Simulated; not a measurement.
# FeKS2O8, PBE: a self-consistent calculation at fixed positions

Program: an electronic-structure code (development build), plane waves with its own PAW datasets. The cell is disordered. It was generated, and needn't be a real material.

## Input

Lengths are in Å, energies in eV and positions fractional. Keys for the starting density, mixing and convergence are left out.

```yaml
crystal:
  lattice:
    - [5.522062, -0.161594, 0.269794]
    - [-0.498067, 5.32027, -1.43733]
    - [0.465002, -0.445986, 6.079286]
  atoms:
    - { symbol: Fe, position: [0.914901, 0.450343, 0.772946] }
    - { symbol: K, position: [0.366223, 0.257951, 0.907477] }
    - { symbol: S, position: [0.594723, 0.702934, 0.66243] }
    - { symbol: S, position: [0.996746, 0.622638, 0.344558] }
    - { symbol: O, position: [0.16571, 0.104008, 0.441981] }
    - { symbol: O, position: [0.838588, 0.001569, 0.553898] }
    - { symbol: O, position: [0.674847, 0.784085, 0.028713] }
    - { symbol: O, position: [0.98073, 0.860303, 0.752286] }
    - { symbol: O, position: [0.381026, 0.83908, 0.454513] }
    - { symbol: O, position: [0.147805, 0.81002, 0.043773] }
    - { symbol: O, position: [0.435651, 0.993554, 0.216032] }
    - { symbol: O, position: [0.543896, 0.358369, 0.356077] }
kpoints:
  mp_grid: { grid: [4, 4, 3], shift: [0.0, 0.0, 0.0] }
magnetization:
  spin_polarized: false
scf:
  occupations: { method: fermi_dirac }
  lower_state_search: "off"
hamiltonian:
  pseudopotentials: { kind: paw }
  xc: pbe
basis:
  ecutwfc: 420
```

## Result

- Free energy: -12327.7443 eV per cell, -1027.3120 eV per atom (its zero depends on the PAW datasets)
- Energy extrapolated to zero smearing: -12327.4807 eV per cell
- Valence electrons: 85
- k-points at the start of the run: 26
- Spin: not polarised

Electrons near each atom are the smooth valence density's integral over a sphere (radii in Å: Fe 1.40, K 1.40, S 1.32, O 0.95). The spheres may overlap, only waves up to 11 Å⁻¹ are summed, and the values aren't ionic charges.

| Atom | Electrons |
|---|---|
| Fe 1 | 14.90 |
| K 2 | 7.85 |
| S 3 | 4.91 |
| S 4 | 4.72 |
| O 5 | 5.23 |
| O 6 | 5.29 |
| O 7 | 5.28 |
| O 8 | 5.29 |
| O 9 | 5.26 |
| O 10 | 5.24 |
| O 11 | 5.18 |
| O 12 | 5.26 |

Long-wave Fourier components of the smooth valence density, as its integral over the cell times exp(-iG·r), in electrons:

| h k l | d, Å | Re | Im |
|---|---|---|---|
| 0 0 1 | 5.737 | -3.82 | 9.79 |
| 1 0 0 | 5.462 | 5.70 | 1.19 |
| 0 1 0 | 5.190 | 2.95 | 7.56 |
| 0 1 -1 | 4.676 | -7.26 | 13.3 |
| 1 0 1 | 4.143 | -12.1 | 15.5 |
| 1 -1 0 | 3.953 | -2.68 | -14.2 |
| 1 -1 1 | 3.865 | -3.65 | -3.87 |
| 1 0 -1 | 3.792 | 9.95 | -18.1 |
| 1 1 0 | 3.597 | -10.3 | -6.54 |
| 0 1 1 | 3.347 | -3.05 | -8.34 |
| 1 1 -1 | 3.305 | -11.5 | 10.3 |
| 0 1 -2 | 2.947 | 2.68 | 14.3 |
| 0 0 2 | 2.868 | -2.09 | 8.81 |
| 1 -1 -1 | 2.865 | 0.93 | -4.37 |

This state isn't known to be the ground state.
